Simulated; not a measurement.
# Zn2GaCuS3Se, r2SCAN: a self-consistent calculation at fixed positions

Program: an electronic-structure code (development build), plane waves with its own PAW datasets. The cell is a crystal's, with a point defect. It was generated, and needn't be a real material.

## Input

Lengths are in Å, energies in eV and positions fractional. Keys for the starting density, mixing and convergence are left out.

```yaml
crystal:
  lattice:
    - [-0.033338, 5.578402, -0.052167]
    - [5.455739, -0.033338, -0.09194]
    - [2.801958, 2.824028, -5.404999]
  atoms:
    - { symbol: Zn, position: [0.75626, 0.25697, 0.486281] }
    - { symbol: Zn, position: [0.227831, 0.73406, 0.517349] }
    - { symbol: Ga, position: [0.969388, 0.976773, 0.013852] }
    - { symbol: Cu, position: [0.493817, 0.482047, 0.000184] }
    - { symbol: S, position: [0.621854, 0.619455, 0.234455] }
    - { symbol: S, position: [0.384908, 0.865877, 0.731418] }
    - { symbol: Se, position: [0.129326, 0.134378, 0.257634] }
    - { symbol: S, position: [0.880462, 0.383017, 0.746071] }
kpoints:
  mp_grid: { grid: [4, 4, 4], shift: [0.0, 0.5, 0.5] }
magnetization:
  spin_polarized: false
scf:
  occupations: { method: fermi_dirac, width: 0.014 }
  lower_state_search: "off"
hamiltonian:
  pseudopotentials: { kind: paw }
  xc: r2scan
total_charge: 2
basis:
  ecutwfc: 500
```

## Result

- Free energy: -25286.5445 eV per cell, -3160.8181 eV per atom (its zero depends on the PAW datasets)
- Energy extrapolated to zero smearing: -25286.5429 eV per cell
- Valence electrons: 88
- k-points at the start of the run: 32
- Spin: not polarised

Electrons near each atom are the smooth valence density's integral over a sphere (radii in Å: Zn 1.40, Ga 1.40, Cu 1.40, S 1.32, Se 1.40). The spheres may overlap, only waves up to 11 Å⁻¹ are summed, and the values aren't ionic charges.

| Atom | Electrons |
|---|---|
| Zn 1 | 11.27 |
| Zn 2 | 11.43 |
| Ga 3 | 11.90 |
| Cu 4 | 18.54 |
| S 5 | 5.31 |
| S 6 | 5.20 |
| Se 7 | 15.11 |
| S 8 | 5.31 |

Long-wave Fourier components of the smooth valence density, as its integral over the cell times exp(-iG·r), in electrons:

| h k l | d, Å | Re | Im |
|---|---|---|---|
| 0 0 1 | 5.330 | 6.72 | -10.0 |
| 1 0 1 | 4.981 | -13.2 | -4.70 |
| 0 1 1 | 4.923 | -14.9 | -6.96 |
| 1 0 0 | 4.903 | 1.76 | -5.22 |
| 0 1 0 | 4.789 | -1.96 | -7.17 |
| 1 -1 0 | 3.924 | 15.9 | -0.39 |
| 1 1 1 | 3.875 | -2.03 | 4.96 |
| 1 1 2 | 3.192 | 41.9 | 24.2 |
| 1 -1 -1 | 3.176 | 41.2 | 20.3 |
| 1 -1 1 | 3.144 | 41.2 | -20.9 |
| 1 1 0 | 3.079 | 38.7 | -12.5 |
| 0 1 2 | 3.025 | -6.88 | 5.16 |
| 1 0 2 | 3.023 | -12.1 | 7.03 |
| 1 0 -1 | 2.971 | -3.19 | 7.99 |

This state isn't known to be the ground state.
